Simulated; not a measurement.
# Al4O8Co2, r2SCAN: a self-consistent calculation at fixed positions

Program: an electronic-structure code (development build), plane waves with its own PAW datasets. The cell is a known structure type with other elements put in, at an estimated volume. It was generated, and needn't be a real material.

## Input

Lengths are in Å, energies in eV and positions fractional. Keys for the starting density, mixing and convergence are left out.

```yaml
crystal:
  lattice:
    - [0.0, 3.96137743, 3.96137743]
    - [3.96137743, 0.0, 3.96137743]
    - [3.96137743, 3.96137743, 0.0]
  atoms:
    - { symbol: Al, position: [0.625, 0.625, 0.625] }
    - { symbol: Al, position: [0.125, 0.625, 0.625] }
    - { symbol: Al, position: [0.625, 0.625, 0.125] }
    - { symbol: Al, position: [0.625, 0.125, 0.625] }
    - { symbol: O, position: [0.361, 0.361, 0.361] }
    - { symbol: O, position: [0.333, 0.889, 0.889] }
    - { symbol: O, position: [0.361, 0.361, 0.917] }
    - { symbol: O, position: [0.889, 0.333, 0.889] }
    - { symbol: O, position: [0.917, 0.361, 0.361] }
    - { symbol: O, position: [0.889, 0.889, 0.889] }
    - { symbol: O, position: [0.361, 0.917, 0.361] }
    - { symbol: O, position: [0.889, 0.889, 0.333] }
    - { symbol: Co, position: [0.0, 0.0, 0.0] }
    - { symbol: Co, position: [0.25, 0.25, 0.25] }
kpoints:
  mp_grid: { grid: [4, 4, 4], shift: [0.0, 0.0, 0.0] }
magnetization:
  spin_polarized: false
scf:
  occupations: { method: fermi_dirac, width: 0.0859 }
  lower_state_search: "off"
hamiltonian:
  pseudopotentials: { kind: paw }
  xc: r2scan
basis:
  ecutwfc: 500
```

## Result

- Free energy: -16963.8736 eV per cell, -1211.7053 eV per atom (its zero depends on the PAW datasets)
- Energy extrapolated to zero smearing: -16963.7755 eV per cell
- Valence electrons: 94
- k-points at the start of the run: 8
- Spin: not polarised

Electrons near each atom are the smooth valence density's integral over a sphere (radii in Å: Al 1.40, O 0.95, Co 1.39). The spheres may overlap, only waves up to 11 Å⁻¹ are summed, and the values aren't ionic charges.

| Atom | Electrons |
|---|---|
| Al 1 | 2.65 |
| Al 2 | 2.65 |
| Al 3 | 2.65 |
| Al 4 | 2.65 |
| O 5 | 6.05 |
| O 6 | 6.05 |
| O 7 | 6.05 |
| O 8 | 6.05 |
| O 9 | 6.05 |
| O 10 | 6.05 |
| O 11 | 6.05 |
| O 12 | 6.05 |
| Co 13 | 22.30 |
| Co 14 | 22.30 |

Long-wave Fourier components of the smooth valence density, as its integral over the cell times exp(-iG·r), in electrons:

| h k l | d, Å | Re | Im |
|---|---|---|---|
| 0 0 1 | 4.574 | 16.5 | -16.5 |
| 0 1 0 | 4.574 | 16.5 | -16.5 |
| 1 0 0 | 4.574 | 16.5 | -16.5 |
| 1 1 1 | 4.574 | 16.5 | 16.5 |
| 0 1 -1 | 2.801 | 25.3 | 0.00 |
| 1 0 -1 | 2.801 | 25.3 | 0.00 |
| 1 1 2 | 2.801 | 25.3 | 0.00 |
| 1 2 1 | 2.801 | 25.3 | 0.00 |
| 1 -1 0 | 2.801 | 25.3 | 0.00 |
| 2 1 1 | 2.801 | 25.3 | 0.00 |
| 0 1 2 | 2.389 | 11.9 | 11.9 |
| 0 2 1 | 2.389 | 11.9 | 11.9 |
| 1 0 2 | 2.389 | 11.9 | 11.9 |
| 1 1 -1 | 2.389 | 11.9 | -11.9 |

This state isn't known to be the ground state.
